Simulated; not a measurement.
# PLiSeS3Zn, PBE: a self-consistent calculation at fixed positions

Program: an electronic-structure code (development build), plane waves with its own PAW datasets. The cell is a crystal's, with a point defect. It was generated, and needn't be a real material.

## Input

Lengths are in Å, energies in eV and positions fractional. Keys for the starting density, mixing and convergence are left out.

```yaml
crystal:
  lattice:
    - [0.014074, 5.91883, 0.019268]
    - [5.861247, 0.014074, 0.106474]
    - [2.854957, 2.951486, -4.398415]
  atoms:
    - { symbol: P, position: [0.73519, 0.239104, 0.511784] }
    - { symbol: Li, position: [0.501945, 0.503527, 0.003482] }
    - { symbol: Se, position: [0.411326, 0.940533, 0.736596] }
    - { symbol: S, position: [0.086363, 0.135345, 0.270061] }
    - { symbol: S, position: [0.850533, 0.339527, 0.732213] }
    - { symbol: S, position: [0.649168, 0.590436, 0.269704] }
    - { symbol: Zn, position: [0.009626, 0.007073, 0.986439] }
kpoints:
  mp_grid: { grid: [4, 4, 4], shift: [0.5, 0.0, 0.0] }
magnetization:
  spin_polarized: false
scf:
  occupations: { method: fermi_dirac }
  lower_state_search: "off"
hamiltonian:
  pseudopotentials: { kind: paw }
  xc: pbe
basis:
  ecutwfc: 420
```

## Result

- Free energy: -12458.1170 eV per cell, -1779.7310 eV per atom (its zero depends on the PAW datasets)
- Energy extrapolated to zero smearing: -12458.1170 eV per cell
- Valence electrons: 54
- k-points at the start of the run: 32
- Spin: not polarised

Electrons near each atom are the smooth valence density's integral over a sphere (radii in Å: P 1.39, Li 1.40, Se 1.40, S 1.32, Zn 1.40). The spheres may overlap, only waves up to 11 Å⁻¹ are summed, and the values aren't ionic charges.

| Atom | Electrons |
|---|---|
| P 1 | 5.61 |
| Li 2 | 2.82 |
| Se 3 | 15.51 |
| S 4 | 5.37 |
| S 5 | 5.49 |
| S 6 | 5.38 |
| Zn 7 | 11.43 |

Long-wave Fourier components of the smooth valence density, as its integral over the cell times exp(-iG·r), in electrons:

| h k l | d, Å | Re | Im |
|---|---|---|---|
| 0 1 0 | 4.981 | 17.6 | -3.39 |
| 1 0 0 | 4.946 | -0.22 | 0.30 |
| 1 0 1 | 4.917 | 13.3 | -12.9 |
| 0 1 1 | 4.816 | 4.97 | 14.8 |
| 0 0 1 | 4.459 | 6.45 | 10.1 |
| 1 1 1 | 4.173 | 15.7 | -5.51 |
| 1 -1 0 | 4.154 | -0.05 | -2.52 |
| 1 1 0 | 3.095 | 7.11 | -17.6 |
| 1 -1 1 | 3.072 | 14.3 | -18.0 |
| 1 -1 -1 | 3.007 | 10.8 | 17.8 |
| 1 1 2 | 3.001 | 15.9 | 17.5 |
| 2 0 1 | 2.959 | -5.42 | 2.81 |
| 0 2 1 | 2.929 | -3.19 | 5.72 |
| 0 1 -1 | 2.691 | 7.57 | -8.69 |

This state isn't known to be the ground state.
